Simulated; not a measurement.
# Pb8O4F4Cl4, r2SCAN: a self-consistent calculation at fixed positions

Program: an electronic-structure code (development build), plane waves with its own PAW datasets. The cell is a slab in vacuum. It was generated, and needn't be a real material.

## Input

Lengths are in Å, energies in eV and positions fractional. Keys for the starting density, mixing and convergence are left out.

```yaml
crystal:
  lattice:
    - [5.875056, 0.0, 0.0]
    - [-2.708967, 6.528047, 0.0]
    - [0.0, 0.0, 19.391914]
  atoms:
    - { symbol: Pb, position: [0.898563, 0.294484, 0.041556] }
    - { symbol: Pb, position: [0.893604, 0.311754, 0.337721] }
    - { symbol: Pb, position: [0.389913, 0.306809, 0.172654] }
    - { symbol: Pb, position: [0.408104, 0.308839, 0.472065] }
    - { symbol: Pb, position: [0.619052, 0.709263, 0.048404] }
    - { symbol: Pb, position: [0.598937, 0.718906, 0.337891] }
    - { symbol: Pb, position: [0.106193, 0.723446, 0.17305] }
    - { symbol: Pb, position: [0.110431, 0.737476, 0.466454] }
    - { symbol: O, position: [0.238144, 0.51028, 0.108745] }
    - { symbol: O, position: [0.253584, 0.523029, 0.40516] }
    - { symbol: O, position: [0.756062, 0.50952, 0.104203] }
    - { symbol: O, position: [0.757742, 0.525253, 0.401123] }
    - { symbol: F, position: [0.264353, 0.519331, 0.256022] }
    - { symbol: F, position: [0.241328, 0.512956, 0.55743] }
    - { symbol: F, position: [0.743372, 0.513674, 0.25442] }
    - { symbol: F, position: [0.74806, 0.534013, 0.556738] }
    - { symbol: Cl, position: [0.23491, 0.997, 0.037676] }
    - { symbol: Cl, position: [0.256919, 0.029936, 0.337277] }
    - { symbol: Cl, position: [0.758248, 0.012375, 0.172893] }
    - { symbol: Cl, position: [0.750691, 0.019434, 0.472927] }
kpoints:
  mp_grid: { grid: [4, 3, 1], shift: [0.5, 0.0, 0.0] }
magnetization:
  spin_polarized: false
scf:
  occupations: { method: cold, width: 0.0113 }
  lower_state_search: "off"
hamiltonian:
  pseudopotentials: { kind: paw }
  xc: r2scan
basis:
  ecutwfc: 500
```

## Result

- Free energy: -105221.6591 eV per cell, -5261.0830 eV per atom (its zero depends on the PAW datasets)
- Energy extrapolated to zero smearing: -105221.6588 eV per cell
- Valence electrons: 192
- k-points at the start of the run: 6
- Spin: not polarised

Electrons near each atom are the smooth valence density's integral over a sphere (radii in Å: Pb 1.40, O 0.95, F 0.96, Cl 1.28). The spheres may overlap, only waves up to 11 Å⁻¹ are summed, and the values aren't ionic charges.

| Atom | Electrons |
|---|---|
| Pb 1 | 11.79 |
| Pb 2 | 11.80 |
| Pb 3 | 11.78 |
| Pb 4 | 11.72 |
| Pb 5 | 11.87 |
| Pb 6 | 11.84 |
| Pb 7 | 11.78 |
| Pb 8 | 11.75 |
| O 9 | 5.63 |
| O 10 | 5.61 |
| O 11 | 5.66 |
| O 12 | 5.63 |
| F 13 | 6.70 |
| F 14 | 6.59 |
| F 15 | 6.70 |
| F 16 | 6.58 |
| Cl 17 | 6.17 |
| Cl 18 | 6.18 |
| Cl 19 | 6.15 |
| Cl 20 | 6.14 |

Long-wave Fourier components of the smooth valence density, as its integral over the cell times exp(-iG·r), in electrons:

| h k l | d, Å | Re | Im |
|---|---|---|---|
| 0 0 1 | 19.392 | -17.0 | -98.4 |
| 0 0 2 | 9.696 | 28.1 | -11.5 |
| 0 1 0 | 6.528 | -49.3 | 5.71 |
| 0 0 3 | 6.464 | -11.4 | -32.6 |
| 0 1 1 | 6.187 | 15.6 | 20.3 |
| 0 1 -1 | 6.187 | 10.2 | -25.0 |
| 1 0 0 | 5.426 | 0.68 | 0.45 |
| 0 1 2 | 5.415 | -1.00 | 8.91 |
| 0 1 -2 | 5.415 | -2.74 | -8.06 |
| 1 -1 0 | 5.286 | 2.55 | -1.44 |
| 1 0 1 | 5.226 | 3.00 | 7.66 |
| 1 0 -1 | 5.226 | 2.48 | 6.89 |
| 1 -1 1 | 5.100 | 0.29 | 6.16 |
| 1 -1 -1 | 5.100 | 0.06 | 7.97 |

This state isn't known to be the ground state.
